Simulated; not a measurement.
# F6MoNa, PBE: a self-consistent calculation at fixed positions

Program: an electronic-structure code (development build), plane waves with its own PAW datasets. The cell matches entry 1535938 of the Crystallography Open Database, at 1.000 times its volume per atom.

## Input

Lengths are in Å, energies in eV and positions fractional. Keys for the starting density, mixing and convergence are left out.

```yaml
crystal:
  lattice:
    - [0.0, 4.097355, 4.097355]
    - [4.097355, 0.0, 4.097355]
    - [4.097355, 4.097355, 0.0]
  atoms:
    - { symbol: F, position: [0.788, 0.212, 0.212] }
    - { symbol: F, position: [0.212, 0.788, 0.212] }
    - { symbol: F, position: [0.212, 0.788, 0.788] }
    - { symbol: F, position: [0.788, 0.212, 0.788] }
    - { symbol: F, position: [0.212, 0.212, 0.788] }
    - { symbol: F, position: [0.788, 0.788, 0.212] }
    - { symbol: Mo, position: [0.0, 0.0, 0.0] }
    - { symbol: Na, position: [0.5, 0.5, 0.5] }
kpoints:
  mp_grid: { grid: [4, 4, 4], shift: [0.0, 0.0, 0.0] }
magnetization:
  spin_polarized: false
scf:
  occupations: { method: gaussian, width: 0.0352 }
  lower_state_search: "off"
hamiltonian:
  pseudopotentials: { kind: paw }
  xc: pbe
basis:
  ecutwfc: 420
```

## Result

- Free energy: -11293.9553 eV per cell, -1411.7444 eV per atom (its zero depends on the PAW datasets)
- Energy extrapolated to zero smearing: -11293.9482 eV per cell
- Valence electrons: 65
- k-points at the start of the run: 8
- Spin: not polarised

Electrons near each atom are the smooth valence density's integral over a sphere (radii in Å: F 0.96, Mo 1.40, Na 1.40). The spheres may overlap, only waves up to 11 Å⁻¹ are summed, and the values aren't ionic charges.

| Atom | Electrons |
|---|---|
| F 1 | 6.86 |
| F 2 | 6.86 |
| F 3 | 6.86 |
| F 4 | 6.86 |
| F 5 | 6.86 |
| F 6 | 6.86 |
| Mo 7 | 16.22 |
| Na 8 | 8.27 |

Long-wave Fourier components of the smooth valence density, as its integral over the cell times exp(-iG·r), in electrons:

| h k l | d, Å | Re | Im |
|---|---|---|---|
| 0 0 1 | 4.731 | 11.8 | 0.00 |
| 0 1 0 | 4.731 | 11.8 | 0.00 |
| 1 0 0 | 4.731 | 11.8 | 0.00 |
| 1 1 1 | 4.731 | 11.8 | 0.00 |
| 0 1 1 | 4.097 | 30.6 | 0.00 |
| 1 0 1 | 4.097 | 30.6 | 0.00 |
| 1 1 0 | 4.097 | 30.6 | 0.00 |
| 0 1 -1 | 2.897 | 5.48 | 0.00 |
| 1 0 -1 | 2.897 | 5.48 | 0.00 |
| 1 1 2 | 2.897 | 5.48 | 0.00 |
| 1 -1 0 | 2.897 | 5.48 | 0.00 |
| 1 2 1 | 2.897 | 5.48 | 0.00 |
| 2 1 1 | 2.897 | 5.48 | 0.00 |
| 1 1 -1 | 2.471 | -1.79 | 0.00 |

This state isn't known to be the ground state.
